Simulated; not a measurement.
# Ce2Si2Os2, PBE: a self-consistent calculation at fixed positions

Program: an electronic-structure code (development build), plane waves with its own PAW datasets. The cell is strained, with displaced atoms. It was generated, and needn't be a real material.

## Input

Lengths are in Å, energies in eV and positions fractional. Keys for the starting density, mixing and convergence are left out.

```yaml
crystal:
  lattice:
    - [4.148077, 0.001, -0.007232]
    - [0.001, 4.244622, 0.022826]
    - [-0.012074, 0.038105, 6.980346]
  atoms:
    - { symbol: Ce, position: [0.21899, 0.2838, 0.694908] }
    - { symbol: Ce, position: [0.72707, 0.744722, 0.308005] }
    - { symbol: Si, position: [0.239877, 0.27124, 0.18261] }
    - { symbol: Si, position: [0.755485, 0.698296, 0.80998] }
    - { symbol: Os, position: [0.762698, 0.263695, 0.993364] }
    - { symbol: Os, position: [0.301248, 0.742178, 0.008307] }
kpoints:
  mp_grid: { grid: [4, 4, 3], shift: [0.5, 0.0, 0.0] }
magnetization:
  spin_polarized: false
scf:
  occupations: { method: fermi_dirac }
  lower_state_search: "off"
hamiltonian:
  pseudopotentials: { kind: paw }
  xc: pbe
basis:
  ecutwfc: 420
```

## Result

- Free energy: -37194.6375 eV per cell, -6199.1062 eV per atom (its zero depends on the PAW datasets)
- Energy extrapolated to zero smearing: -37194.4724 eV per cell
- Valence electrons: 64
- k-points at the start of the run: 24
- Spin: not polarised

Electrons near each atom are the smooth valence density's integral over a sphere (radii in Å: Ce 1.40, Si 1.40, Os 1.40). The spheres may overlap, only waves up to 11 Å⁻¹ are summed, and the values aren't ionic charges.

| Atom | Electrons |
|---|---|
| Ce 1 | 9.48 |
| Ce 2 | 9.46 |
| Si 3 | 3.91 |
| Si 4 | 4.02 |
| Os 5 | 15.21 |
| Os 6 | 15.18 |

Long-wave Fourier components of the smooth valence density, as its integral over the cell times exp(-iG·r), in electrons:

| h k l | d, Å | Re | Im |
|---|---|---|---|
| 0 0 1 | 6.980 | 24.3 | -0.03 |
| 0 1 0 | 4.244 | -4.46 | 0.10 |
| 1 0 0 | 4.148 | -2.23 | 0.64 |
| 0 1 1 | 3.644 | 7.98 | -1.60 |
| 0 1 -1 | 3.609 | -10.4 | 1.12 |
| 1 0 -1 | 3.571 | -9.50 | -1.74 |
| 1 0 1 | 3.561 | 4.35 | 2.43 |
| 0 0 2 | 3.490 | 9.53 | -0.16 |
| 1 1 0 | 2.967 | 6.64 | -4.96 |
| 1 -1 0 | 2.966 | -6.85 | 5.33 |
| 1 -1 -1 | 2.740 | -17.4 | 2.55 |
| 1 1 1 | 2.736 | 17.6 | -3.65 |
| 1 1 -1 | 2.726 | 18.4 | -3.35 |
| 1 -1 1 | 2.720 | -18.1 | 2.08 |

This state isn't known to be the ground state.
